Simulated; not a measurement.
# Tb4Ga4, PBE +U: a self-consistent calculation at fixed positions

Program: an electronic-structure code (development build), plane waves with its own PAW datasets. The cell is a known structure type with other elements put in, at an estimated volume. It was generated, and needn't be a real material.

## Input

Lengths are in Å, energies in eV and positions fractional. Keys for the starting density, mixing and convergence are left out.

```yaml
crystal:
  lattice:
    - [4.40191677, 0.0, 0.0]
    - [4.40191677, -11.16739626, 0.0]
    - [0.0, 0.0, -4.14432996]
  atoms:
    - { symbol: Tb, position: [0.35806, 0.14194, 0.75], spin: 6.0 }
    - { symbol: Tb, position: [0.35806, 0.64194, 0.75], spin: -6.0 }
    - { symbol: Tb, position: [0.64194, 0.35806, 0.25], spin: 6.0 }
    - { symbol: Tb, position: [0.64194, 0.85806, 0.25], spin: -6.0 }
    - { symbol: Ga, position: [0.07009, 0.42991, 0.75] }
    - { symbol: Ga, position: [0.07009, 0.92991, 0.75] }
    - { symbol: Ga, position: [0.92991, 0.07009, 0.25] }
    - { symbol: Ga, position: [0.92991, 0.57009, 0.25] }
kpoints:
  mp_grid: { grid: [5, 2, 4], shift: [0.0, 0.0, 0.0] }
magnetization:
  spin_polarized: true
scf:
  occupations: { method: fermi_dirac, width: 0.0864 }
hamiltonian:
  pseudopotentials: { kind: paw }
  xc: pbe
  hubbard:
    projectors: all-electron-ortho-atomic
    sites: [{ species: Tb, l: f, u_eff: 5.5 }]
basis:
  ecutwfc: 420
```

## Result

- Free energy: -54910.4540 eV per cell, -6863.8068 eV per atom (its zero depends on the PAW datasets)
- Energy extrapolated to zero smearing: -54910.3717 eV per cell
- Valence electrons: 128
- k-points at the start of the run: 18
- Spin: collinear
- Total spin moment of the cell: about 0.0 μB

Electrons near each atom are the smooth valence density's integral over a sphere (radii in Å: Tb 1.40, Ga 1.40). The spheres may overlap, only waves up to 11 Å⁻¹ are summed, and the values aren't ionic charges. The spin moments are the program's own, from other spheres that don't overlap.

| Atom | Electrons | Spin moment, μB |
|---|---|---|
| Tb 1 | 16.64 | 6.21 |
| Tb 2 | 16.64 | -6.21 |
| Tb 3 | 16.64 | 6.21 |
| Tb 4 | 16.64 | -6.21 |
| Ga 5 | 12.12 | -0.01 |
| Ga 6 | 12.12 | 0.01 |
| Ga 7 | 12.12 | -0.01 |
| Ga 8 | 12.12 | 0.01 |

Long-wave Fourier components of the smooth valence density, as its integral over the cell times exp(-iG·r), in electrons:

| h k l | d, Å | Re | Im |
|---|---|---|---|
| 0 2 0 | 5.584 | 16.0 | 0.00 |
| 1 0 0 | 4.095 | 2.94 | 0.00 |
| 1 2 0 | 4.095 | 2.94 | 0.00 |
| 0 2 1 | 3.328 | 18.3 | 0.00 |
| 0 2 -1 | 3.328 | -18.3 | 0.00 |
| 1 0 1 | 2.913 | 50.0 | 0.00 |
| 1 0 -1 | 2.913 | -50.0 | 0.00 |
| 1 2 1 | 2.913 | -50.0 | 0.00 |
| 1 2 -1 | 2.913 | 50.0 | 0.00 |
| 1 4 0 | 2.842 | 47.7 | 0.00 |
| 1 -2 0 | 2.842 | 47.7 | 0.00 |
| 0 4 0 | 2.792 | -46.1 | 0.00 |
| 1 4 1 | 2.344 | -46.4 | 0.00 |
| 1 4 -1 | 2.344 | 46.4 | 0.00 |

This state isn't known to be the ground state. An open f shell has many self-consistent states, and a run often ends in a higher one.
